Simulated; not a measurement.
# F6TiBr, r2SCAN: a self-consistent calculation at fixed positions

Program: an electronic-structure code (development build), plane waves with its own PAW datasets. The cell is a known structure type with other elements put in, at an estimated volume. It was generated, and needn't be a real material.

## Input

Lengths are in Å, energies in eV and positions fractional. Keys for the starting density, mixing and convergence are left out.

```yaml
crystal:
  lattice:
    - [4.879785, 0.0, 0.0]
    - [-0.552488, 4.848408, 0.0]
    - [-0.552488, -0.619024, 4.808731]
  atoms:
    - { symbol: F, position: [0.0778, 0.8089, 0.7042] }
    - { symbol: F, position: [0.7042, 0.0778, 0.8089] }
    - { symbol: F, position: [0.8089, 0.7042, 0.0778] }
    - { symbol: F, position: [0.9222, 0.1911, 0.2958] }
    - { symbol: F, position: [0.2958, 0.9222, 0.1911] }
    - { symbol: F, position: [0.1911, 0.2958, 0.9222] }
    - { symbol: Ti, position: [0.5, 0.5, 0.5] }
    - { symbol: Br, position: [0.0, 0.0, 0.0] }
kpoints:
  mp_grid: { grid: [4, 4, 4], shift: [0.5, 0.5, 0.5] }
magnetization:
  spin_polarized: false
scf:
  occupations: { method: gaussian, width: 0.0245 }
  lower_state_search: "off"
hamiltonian:
  pseudopotentials: { kind: paw }
  xc: r2scan
basis:
  ecutwfc: 500
```

## Result

- Free energy: -10141.4791 eV per cell, -1267.6849 eV per atom (its zero depends on the PAW datasets)
- Energy extrapolated to zero smearing: -10141.4767 eV per cell
- Valence electrons: 61
- k-points at the start of the run: 12
- Spin: not polarised

Electrons near each atom are the smooth valence density's integral over a sphere (radii in Å: F 0.96, Ti 1.40, Br 1.40). The spheres may overlap, only waves up to 11 Å⁻¹ are summed, and the values aren't ionic charges.

| Atom | Electrons |
|---|---|
| F 1 | 6.82 |
| F 2 | 6.82 |
| F 3 | 6.82 |
| F 4 | 6.82 |
| F 5 | 6.82 |
| F 6 | 6.82 |
| Ti 7 | 10.39 |
| Br 8 | 9.60 |

Long-wave Fourier components of the smooth valence density, as its integral over the cell times exp(-iG·r), in electrons:

| h k l | d, Å | Re | Im |
|---|---|---|---|
| 0 0 1 | 4.809 | 7.17 | 0.00 |
| 1 0 0 | 4.809 | 7.17 | 0.00 |
| 0 1 0 | 4.809 | 7.17 | 0.00 |
| 0 1 -1 | 3.641 | 11.1 | 0.00 |
| 1 0 -1 | 3.641 | 11.1 | 0.00 |
| 1 -1 0 | 3.641 | 11.1 | 0.00 |
| 0 1 1 | 3.202 | 9.92 | 0.00 |
| 1 0 1 | 3.202 | 9.92 | 0.00 |
| 1 1 0 | 3.202 | 9.92 | 0.00 |
| 1 1 -1 | 2.903 | 0.17 | 0.00 |
| 1 -1 1 | 2.903 | 0.17 | 0.00 |
| 1 -1 -1 | 2.903 | 0.17 | 0.00 |
| 1 1 1 | 2.478 | -29.2 | 0.00 |
| 0 0 2 | 2.404 | -1.83 | 0.00 |

This state isn't known to be the ground state.
